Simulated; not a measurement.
# Br8Ta2, PBE with spin-orbit coupling: a self-consistent calculation at fixed positions

Program: an electronic-structure code (development build), plane waves with its own PAW datasets. The cell is a known structure type with other elements put in, at an estimated volume. It was generated, and needn't be a real material.

## Input

Lengths are in Å, energies in eV and positions fractional. Keys for the starting density, mixing and convergence are left out.

```yaml
crystal:
  lattice:
    - [0.0, 7.178926, 0.0]
    - [6.30368, -3.589463, 0.0]
    - [-0.581763, 3.589463, -6.460631]
  atoms:
    - { symbol: Br, position: [0.1871, 0.2105, 0.8363] }
    - { symbol: Br, position: [0.8129, 0.7895, 0.1637] }
    - { symbol: Br, position: [0.2871, 0.7597, 0.1855] }
    - { symbol: Br, position: [0.7129, 0.2403, 0.8145] }
    - { symbol: Br, position: [0.2792, 0.7443, 0.6983] }
    - { symbol: Br, position: [0.2332, 0.2557, 0.3017] }
    - { symbol: Br, position: [0.7208, 0.2557, 0.3017] }
    - { symbol: Br, position: [0.7668, 0.7443, 0.6983] }
    - { symbol: Ta, position: [0.27974, 0.0, 0.0] }
    - { symbol: Ta, position: [0.72026, 0.0, 0.0] }
kpoints:
  mp_grid: { grid: [3, 3, 3], shift: [0.0, 0.0, 0.5] }
magnetization:
  noncollinear: true
  spin_orbit: true
scf:
  occupations: { method: methfessel_paxton, width: 0.0418 }
hamiltonian:
  pseudopotentials: { kind: paw_fr }
  xc: pbe
basis:
  ecutwfc: 420
```

## Result

- Free energy: -42186.8235 eV per cell, -4218.6823 eV per atom (its zero depends on the PAW datasets)
- Energy extrapolated to zero smearing: -42186.8235 eV per cell
- Valence electrons: 82
- k-points at the start of the run: 10
- Spin: spinor wavefunctions, with every site's spin moment under 0.01 μB

Electrons near each atom are the smooth valence density's integral over a sphere (radii in Å: Br 1.40, Ta 1.40). The spheres may overlap, only waves up to 11 Å⁻¹ are summed, and the values aren't ionic charges.

| Atom | Electrons |
|---|---|
| Br 1 | 6.13 |
| Br 2 | 6.13 |
| Br 3 | 6.17 |
| Br 4 | 6.17 |
| Br 5 | 6.14 |
| Br 6 | 6.14 |
| Br 7 | 6.14 |
| Br 8 | 6.14 |
| Ta 9 | 11.18 |
| Ta 10 | 11.18 |

Long-wave Fourier components of the smooth valence density, as its integral over the cell times exp(-iG·r), in electrons:

| h k l | d, Å | Re | Im |
|---|---|---|---|
| 0 0 1 | 6.461 | 24.8 | 0.00 |
| 0 1 0 | 6.278 | 24.2 | 0.00 |
| 1 0 0 | 5.714 | -3.03 | 0.00 |
| 1 -1 1 | 5.714 | -3.03 | 0.00 |
| 1 0 1 | 5.518 | -3.52 | 0.00 |
| 1 -1 0 | 5.518 | -3.52 | 0.00 |
| 0 1 -1 | 4.719 | 22.1 | 0.00 |
| 0 1 1 | 4.313 | 17.7 | 0.00 |
| 1 -1 2 | 3.619 | -1.15 | 0.00 |
| 1 0 -1 | 3.619 | -1.15 | 0.00 |
| 2 -1 1 | 3.590 | -14.2 | 0.00 |
| 1 -2 1 | 3.554 | -1.86 | 0.00 |
| 1 1 0 | 3.554 | -1.86 | 0.00 |
| 1 0 2 | 3.472 | -1.70 | 0.00 |

This state isn't known to be the ground state.
